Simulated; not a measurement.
# Pt4Bi8, PBE: a self-consistent calculation at fixed positions

Program: an electronic-structure code (development build), plane waves with its own PAW datasets. The cell is disordered. It was generated, and needn't be a real material.

## Input

Lengths are in Å, energies in eV and positions fractional. Keys for the starting density, mixing and convergence are left out.

```yaml
crystal:
  lattice:
    - [6.261296, 0.197832, 0.283863]
    - [0.138248, 6.439303, -1.036433]
    - [0.048838, 1.287091, 7.863028]
  atoms:
    - { symbol: Pt, position: [0.793785, 0.404596, 0.673404] }
    - { symbol: Pt, position: [0.733453, 0.076377, 0.431751] }
    - { symbol: Pt, position: [0.23207, 0.374774, 0.167232] }
    - { symbol: Pt, position: [0.104246, 0.913695, 0.22375] }
    - { symbol: Bi, position: [0.911716, 0.631322, 0.980731] }
    - { symbol: Bi, position: [0.631227, 0.155674, 0.01604] }
    - { symbol: Bi, position: [0.188759, 0.193806, 0.507984] }
    - { symbol: Bi, position: [0.528468, 0.861968, 0.73006] }
    - { symbol: Bi, position: [0.335099, 0.443143, 0.803278] }
    - { symbol: Bi, position: [0.646653, 0.505135, 0.301013] }
    - { symbol: Bi, position: [0.090337, 0.738859, 0.57202] }
    - { symbol: Bi, position: [0.088271, 0.047419, 0.866752] }
kpoints:
  mp_grid: { grid: [3, 3, 3], shift: [0.0, 0.0, 0.0] }
magnetization:
  spin_polarized: false
scf:
  occupations: { method: fermi_dirac }
  lower_state_search: "off"
hamiltonian:
  pseudopotentials: { kind: paw }
  xc: pbe
basis:
  ecutwfc: 420
```

## Result

- Free energy: -149260.7788 eV per cell, -12438.3982 eV per atom (its zero depends on the PAW datasets)
- Energy extrapolated to zero smearing: -149260.6641 eV per cell
- Valence electrons: 192
- k-points at the start of the run: 14
- Spin: not polarised

Electrons near each atom are the smooth valence density's integral over a sphere (radii in Å: Pt 1.40, Bi 1.40). The spheres may overlap, only waves up to 11 Å⁻¹ are summed, and the values aren't ionic charges.

| Atom | Electrons |
|---|---|
| Pt 1 | 16.80 |
| Pt 2 | 16.72 |
| Pt 3 | 16.76 |
| Pt 4 | 16.74 |
| Bi 5 | 12.82 |
| Bi 6 | 12.77 |
| Bi 7 | 12.81 |
| Bi 8 | 12.83 |
| Bi 9 | 12.91 |
| Bi 10 | 12.68 |
| Bi 11 | 12.82 |
| Bi 12 | 12.91 |

Long-wave Fourier components of the smooth valence density, as its integral over the cell times exp(-iG·r), in electrons:

| h k l | d, Å | Re | Im |
|---|---|---|---|
| 0 0 1 | 7.955 | -3.17 | 6.94 |
| 0 1 0 | 6.517 | 1.17 | -18.1 |
| 1 0 0 | 6.255 | 18.9 | -2.13 |
| 1 0 1 | 5.056 | -5.01 | -14.2 |
| 0 1 1 | 5.042 | -13.1 | -4.60 |
| 0 1 -1 | 5.041 | -2.08 | 6.03 |
| 1 0 -1 | 4.789 | 3.98 | -3.46 |
| 1 1 0 | 4.618 | 9.02 | 9.61 |
| 1 -1 0 | 4.414 | 7.17 | -14.9 |
| 1 1 1 | 4.067 | 4.71 | 2.64 |
| 0 0 2 | 3.978 | -9.35 | -5.53 |
| 1 -1 1 | 3.926 | 1.27 | -21.3 |
| 1 1 -1 | 3.924 | -23.5 | 19.7 |
| 1 -1 -1 | 3.797 | 13.8 | 9.91 |

This state isn't known to be the ground state.
